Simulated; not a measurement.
# Cu2P2S2, PBE0: a self-consistent calculation at fixed positions

Program: an electronic-structure code (development build), plane waves with its own PAW datasets. The cell is a known structure type with other elements put in, at an estimated volume. It was generated, and needn't be a real material.

## Input

Lengths are in Å, energies in eV and positions fractional. Keys for the starting density, mixing and convergence are left out.

```yaml
crystal:
  lattice:
    - [0.0, 0.0, 4.66887311]
    - [3.39716087, 0.0, 0.0]
    - [1.69858094, 5.86944057, -2.33443655]
  atoms:
    - { symbol: Cu, position: [0.6232, 0.8768, 0.2464], spin: 1.0 }
    - { symbol: Cu, position: [0.3768, 0.1232, 0.7536], spin: 1.0 }
    - { symbol: P, position: [0.235, 0.5, 0.0] }
    - { symbol: P, position: [0.765, 0.5, 0.0] }
    - { symbol: S, position: [0.212, 0.788, 0.424] }
    - { symbol: S, position: [0.788, 0.212, 0.576] }
kpoints:
  mp_grid: { grid: [3, 3, 2], shift: [0, 0, 0] }
magnetization:
  spin_polarized: true
scf:
  occupations: { method: fermi_dirac }
hamiltonian:
  pseudopotentials: { kind: paw }
  xc: pbe0
basis:
  ecutwfc: 420
```

## Result

The hybrid ran on the mesh above. Its free energy and density were then corrected to a 4×6×3 mesh, by adding the change that a PBE run showed between the two meshes.

- Free energy: -16563.0590 eV per cell, -2760.5098 eV per atom (its zero depends on the PAW datasets)
- Valence electrons: 60
- k-points at the start of the run: 10
- Spin: collinear
- Total spin moment of the cell: about 0.0 μB

Electrons near each atom are the smooth valence density's integral over a sphere (radii in Å: Cu 1.40, P 1.39, S 1.32). The spheres may overlap, only waves up to 11 Å⁻¹ are summed, and the values aren't ionic charges. The spin moments are the program's own, from other spheres that don't overlap.

| Atom | Electrons | Spin moment, μB |
|---|---|---|
| Cu 1 | 18.60 | 0.00 |
| Cu 2 | 18.60 | 0.00 |
| P 3 | 4.50 | -0.01 |
| P 4 | 4.50 | -0.01 |
| S 5 | 5.14 | 0.03 |
| S 6 | 5.14 | 0.03 |

Long-wave Fourier components of the smooth valence density, as its integral over the cell times exp(-iG·r), in electrons:

| h k l | d, Å | Re | Im |
|---|---|---|---|
| 0 0 1 | 5.869 | -0.29 | 0.00 |
| 1 0 0 | 4.338 | -21.2 | 0.00 |
| 1 0 -1 | 4.338 | -21.2 | 0.00 |
| 0 1 0 | 3.263 | 19.0 | 0.00 |
| 0 1 1 | 3.263 | 19.0 | 0.00 |
| 1 0 1 | 2.999 | 16.7 | 0.00 |
| 1 0 -2 | 2.999 | 16.7 | 0.00 |
| 0 0 2 | 2.935 | -22.9 | 0.00 |
| 1 1 0 | 2.747 | -23.8 | 0.00 |
| 1 -1 -1 | 2.747 | -23.9 | 0.00 |
| 0 1 2 | 2.565 | -22.9 | 0.00 |
| 0 1 -1 | 2.565 | -22.9 | 0.00 |
| 1 1 1 | 2.488 | -3.81 | 0.00 |
| 1 1 -1 | 2.488 | -3.80 | 0.00 |

This state isn't known to be the ground state.
